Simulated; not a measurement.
# GdBa2Cu3O6, r2SCAN: a self-consistent calculation at fixed positions

Program: an electronic-structure code (development build), plane waves with its own PAW datasets. The cell is a known structure type with other elements put in, at an estimated volume. It was generated, and needn't be a real material.

## Input

Lengths are in Å, energies in eV and positions fractional. Keys for the starting density, mixing and convergence are left out.

```yaml
crystal:
  lattice:
    - [3.86233777, 0.0, 0.0]
    - [0.0, 3.86233777, 0.0]
    - [0.0, 0.0, 11.84383519]
  atoms:
    - { symbol: Gd, position: [0.5, 0.5, 0.5] }
    - { symbol: Ba, position: [0.5, 0.5, 0.1951] }
    - { symbol: Ba, position: [0.5, 0.5, 0.8049] }
    - { symbol: Cu, position: [0.0, 0.0, 0.0] }
    - { symbol: Cu, position: [0.0, 0.0, 0.3609] }
    - { symbol: Cu, position: [0.0, 0.0, 0.6391] }
    - { symbol: O, position: [0.5, 0.0, 0.3793] }
    - { symbol: O, position: [0.0, 0.5, 0.3793] }
    - { symbol: O, position: [0.5, 0.0, 0.6207] }
    - { symbol: O, position: [0.0, 0.5, 0.6207] }
    - { symbol: O, position: [0.0, 0.0, 0.1521] }
    - { symbol: O, position: [0.0, 0.0, 0.8479] }
kpoints:
  mp_grid: { grid: [5, 5, 2], shift: [0.5, 0.5, 0.5] }
magnetization:
  spin_polarized: false
scf:
  occupations: { method: fermi_dirac }
  lower_state_search: standard
hamiltonian:
  pseudopotentials: { kind: paw }
  xc: r2scan
basis:
  ecutwfc: 500
```

## Result

- Free energy: -44581.3231 eV per cell, -3715.1103 eV per atom (its zero depends on the PAW datasets)
- Energy extrapolated to zero smearing: -44581.2047 eV per cell
- Valence electrons: 131
- k-points at the start of the run: 25 (the crystal's symmetry wasn't imposed)
- Spin: not polarised

Electrons near each atom are the smooth valence density's integral over a sphere (radii in Å: Gd 1.40, Ba 1.40, Cu 1.40, O 0.95). The spheres may overlap, only waves up to 11 Å⁻¹ are summed, and the values aren't ionic charges.

| Atom | Electrons |
|---|---|
| Gd 1 | 15.88 |
| Ba 2 | 7.37 |
| Ba 3 | 7.37 |
| Cu 4 | 19.18 |
| Cu 5 | 19.13 |
| Cu 6 | 19.13 |
| O 7 | 5.73 |
| O 8 | 5.73 |
| O 9 | 5.73 |
| O 10 | 5.73 |
| O 11 | 5.67 |
| O 12 | 5.67 |

Long-wave Fourier components of the smooth valence density, as its integral over the cell times exp(-iG·r), in electrons:

| h k l | d, Å | Re | Im |
|---|---|---|---|
| 0 0 1 | 11.844 | -26.6 | 0.00 |
| 0 0 2 | 5.922 | 12.7 | 0.00 |
| 0 0 3 | 3.948 | 25.5 | 0.00 |
| 0 1 0 | 3.862 | 35.6 | 0.00 |
| 1 0 0 | 3.862 | 35.6 | 0.00 |
| 0 1 1 | 3.672 | 10.6 | 0.00 |
| 0 1 -1 | 3.672 | 10.6 | 0.00 |
| 1 0 1 | 3.672 | 10.6 | 0.00 |
| 1 0 -1 | 3.672 | 10.6 | 0.00 |
| 0 1 2 | 3.235 | 1.48 | 0.00 |
| 0 1 -2 | 3.235 | 1.49 | 0.00 |
| 1 0 2 | 3.235 | 1.49 | 0.00 |
| 1 0 -2 | 3.235 | 1.49 | 0.00 |
| 0 0 4 | 2.961 | -25.8 | 0.00 |

This state isn't known to be the ground state.
